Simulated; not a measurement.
# Ta2O7SrLi2, PBE: a self-consistent calculation at fixed positions

Program: an electronic-structure code (development build), plane waves with its own PAW datasets. The cell is strained, with displaced atoms. It was generated, and needn't be a real material.

## Input

Lengths are in Å, energies in eV and positions fractional. Keys for the starting density, mixing and convergence are left out.

```yaml
crystal:
  lattice:
    - [0.089305, 3.780559, -0.117739]
    - [4.049173, 0.089305, -0.088941]
    - [2.274147, 2.206185, -9.96865]
  atoms:
    - { symbol: Ta, position: [0.377113, 0.387915, 0.241147] }
    - { symbol: Ta, position: [0.623664, 0.605877, 0.767711] }
    - { symbol: O, position: [0.265472, 0.282334, 0.43287] }
    - { symbol: O, position: [0.724758, 0.730753, 0.564144] }
    - { symbol: O, position: [0.613857, 0.129669, 0.792315] }
    - { symbol: O, position: [0.108039, 0.619179, 0.792558] }
    - { symbol: O, position: [0.411973, 0.896787, 0.201334] }
    - { symbol: O, position: [0.893953, 0.394776, 0.19778] }
    - { symbol: Sr, position: [0.988501, 0.9682, 0.00019] }
    - { symbol: O, position: [0.49538, 0.510914, 0.001204] }
    - { symbol: Li, position: [0.732255, 0.259732, 0.498208] }
    - { symbol: Li, position: [0.273202, 0.754411, 0.492014] }
kpoints:
  mp_grid: { grid: [5, 5, 2], shift: [0.0, 0.0, 0.0] }
magnetization:
  spin_polarized: false
scf:
  occupations: { method: fermi_dirac }
  lower_state_search: "off"
hamiltonian:
  pseudopotentials: { kind: paw }
  xc: pbe
basis:
  ecutwfc: 420
```

## Result

- Free energy: -27805.2080 eV per cell, -2317.1007 eV per atom (its zero depends on the PAW datasets)
- Energy extrapolated to zero smearing: -27805.2079 eV per cell
- Valence electrons: 84
- k-points at the start of the run: 26
- Spin: not polarised

Electrons near each atom are the smooth valence density's integral over a sphere (radii in Å: Ta 1.40, O 0.95, Sr 1.40, Li 1.40). The spheres may overlap, only waves up to 11 Å⁻¹ are summed, and the values aren't ionic charges.

| Atom | Electrons |
|---|---|
| Ta 1 | 11.81 |
| Ta 2 | 11.87 |
| O 3 | 5.75 |
| O 4 | 5.69 |
| O 5 | 5.77 |
| O 6 | 5.86 |
| O 7 | 5.73 |
| O 8 | 5.83 |
| Sr 9 | 8.04 |
| O 10 | 5.64 |
| Li 11 | 3.22 |
| Li 12 | 3.19 |

Long-wave Fourier components of the smooth valence density, as its integral over the cell times exp(-iG·r), in electrons:

| h k l | d, Å | Re | Im |
|---|---|---|---|
| 0 0 1 | 9.846 | 7.42 | -0.18 |
| 0 0 2 | 4.923 | -12.1 | 0.39 |
| 0 1 1 | 3.993 | -13.1 | 1.29 |
| 0 1 0 | 3.929 | -13.9 | 1.14 |
| 1 0 1 | 3.746 | -13.4 | 1.24 |
| 1 0 0 | 3.667 | -12.5 | 0.91 |
| 0 1 2 | 3.507 | 16.2 | 1.18 |
| 0 1 -1 | 3.382 | 13.4 | 1.63 |
| 1 0 2 | 3.355 | 15.3 | -0.17 |
| 0 0 3 | 3.282 | -15.1 | -1.35 |
| 1 0 -1 | 3.193 | 14.1 | 0.27 |
| 0 1 3 | 2.880 | 2.10 | 1.37 |
| 1 1 1 | 2.821 | 8.31 | 2.35 |
| 1 0 3 | 2.806 | 2.38 | -2.01 |

This state isn't known to be the ground state.
